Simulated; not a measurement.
# Sc2Ru2, r2SCAN: a self-consistent calculation at fixed positions

Program: an electronic-structure code (development build), plane waves with its own PAW datasets. The cell is disordered. It was generated, and needn't be a real material.

## Input

Lengths are in Å, energies in eV and positions fractional. Keys for the starting density, mixing and convergence are left out.

```yaml
crystal:
  lattice:
    - [3.824885, 0.396616, -0.45058]
    - [-0.71181, 4.53978, -0.461134]
    - [-0.079211, 0.337399, 4.182176]
  atoms:
    - { symbol: Sc, position: [0.552639, 0.846515, 0.54403] }
    - { symbol: Sc, position: [0.436117, 0.336345, 0.159628] }
    - { symbol: Ru, position: [0.876904, 0.36011, 0.714671] }
    - { symbol: Ru, position: [0.03937, 0.822508, 0.053501] }
kpoints:
  mp_grid: { grid: [5, 4, 4], shift: [0.5, 0.5, 0.5] }
magnetization:
  spin_polarized: false
scf:
  occupations: { method: fermi_dirac }
  lower_state_search: "off"
hamiltonian:
  pseudopotentials: { kind: paw }
  xc: r2scan
basis:
  ecutwfc: 500
```

## Result

- Free energy: -16062.2843 eV per cell, -4015.5711 eV per atom (its zero depends on the PAW datasets)
- Energy extrapolated to zero smearing: -16062.2078 eV per cell
- Valence electrons: 54
- k-points at the start of the run: 40
- Spin: not polarised

Electrons near each atom are the smooth valence density's integral over a sphere (radii in Å: Sc 1.40, Ru 1.40). The spheres may overlap, only waves up to 11 Å⁻¹ are summed, and the values aren't ionic charges.

| Atom | Electrons |
|---|---|
| Sc 1 | 9.74 |
| Sc 2 | 9.73 |
| Ru 3 | 15.21 |
| Ru 4 | 15.16 |

Long-wave Fourier components of the smooth valence density, as its integral over the cell times exp(-iG·r), in electrons:

| h k l | d, Å | Re | Im |
|---|---|---|---|
| 0 1 0 | 4.613 | -2.09 | 1.34 |
| 0 0 1 | 4.162 | 5.49 | 3.36 |
| 1 0 0 | 3.837 | 5.48 | 4.82 |
| 0 1 -1 | 3.126 | -4.20 | 5.94 |
| 0 1 1 | 3.056 | 4.52 | -1.78 |
| 1 0 -1 | 3.019 | 20.1 | -14.0 |
| 1 -1 0 | 3.014 | -4.29 | -6.16 |
| 1 1 0 | 2.890 | 2.81 | 0.23 |
| 1 0 1 | 2.658 | -0.15 | -0.18 |
| 1 -1 -1 | 2.546 | 14.6 | -1.90 |
| 1 1 -1 | 2.507 | -5.77 | 16.2 |
| 1 -1 1 | 2.348 | -0.37 | -24.3 |
| 0 2 0 | 2.307 | -9.72 | 21.6 |
| 1 1 1 | 2.260 | 21.3 | 9.21 |

This state isn't known to be the ground state.
